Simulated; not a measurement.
# Ca3Se4, RPBE: a self-consistent calculation at fixed positions

Program: an electronic-structure code (development build), plane waves with its own PAW datasets. The cell is a crystal's, with a point defect. It was generated, and needn't be a real material.

## Input

Lengths are in Å, energies in eV and positions fractional. Keys for the starting density, mixing and convergence are left out.

```yaml
crystal:
  lattice:
    - [-2.961992, 0.013715, 2.920761]
    - [3.002397, -5.834258, 2.933737]
    - [2.980507, 5.839797, 2.966706]
  atoms:
    - { symbol: Ca, position: [0.020893, 0.010208, 0.983142] }
    - { symbol: Ca, position: [0.496068, 0.00272, 0.507675] }
    - { symbol: Ca, position: [0.518842, 0.489059, 0.010255] }
    - { symbol: Se, position: [0.99213, 0.258787, 0.757124] }
    - { symbol: Se, position: [0.960095, 0.759344, 0.248696] }
    - { symbol: Se, position: [0.516202, 0.236015, 0.248621] }
    - { symbol: Se, position: [0.484921, 0.750864, 0.739359] }
kpoints:
  mp_grid: { grid: [4, 3, 3], shift: [0.5, 0.0, 0.5] }
magnetization:
  spin_polarized: false
scf:
  occupations: { method: fermi_dirac }
  lower_state_search: "off"
hamiltonian:
  pseudopotentials: { kind: paw }
  xc: rpbe
basis:
  ecutwfc: 420
```

## Result

- Free energy: -27373.5687 eV per cell, -3910.5098 eV per atom (its zero depends on the PAW datasets)
- Energy extrapolated to zero smearing: -27373.4487 eV per cell
- Valence electrons: 94
- k-points at the start of the run: 18
- Spin: not polarised

Electrons near each atom are the smooth valence density's integral over a sphere (radii in Å: Ca 1.40, Se 1.40). The spheres may overlap, only waves up to 11 Å⁻¹ are summed, and the values aren't ionic charges.

| Atom | Electrons |
|---|---|
| Ca 1 | 8.48 |
| Ca 2 | 8.46 |
| Ca 3 | 8.44 |
| Se 4 | 15.09 |
| Se 5 | 15.02 |
| Se 6 | 14.96 |
| Se 7 | 14.92 |

Long-wave Fourier components of the smooth valence density, as its integral over the cell times exp(-iG·r), in electrons:

| h k l | d, Å | Re | Im |
|---|---|---|---|
| 0 0 1 | 6.824 | 8.41 | 0.73 |
| 0 1 0 | 6.815 | 9.99 | -1.25 |
| 0 1 -1 | 5.837 | -8.20 | -1.52 |
| 0 1 1 | 4.201 | -6.88 | -3.31 |
| 1 0 0 | 4.159 | -7.19 | 3.72 |
| 1 -1 0 | 3.575 | 5.13 | -1.22 |
| 1 0 -1 | 3.563 | 2.69 | -0.96 |
| 1 0 1 | 3.540 | 12.5 | 1.39 |
| 0 1 -2 | 3.533 | 2.28 | -2.35 |
| 0 2 -1 | 3.529 | 8.18 | -0.11 |
| 1 1 0 | 3.527 | 4.98 | -1.82 |
| 0 0 2 | 3.412 | -28.7 | -0.99 |
| 0 2 0 | 3.408 | -28.4 | 0.60 |
| 1 -1 1 | 3.398 | -27.8 | -5.59 |

This state isn't known to be the ground state.
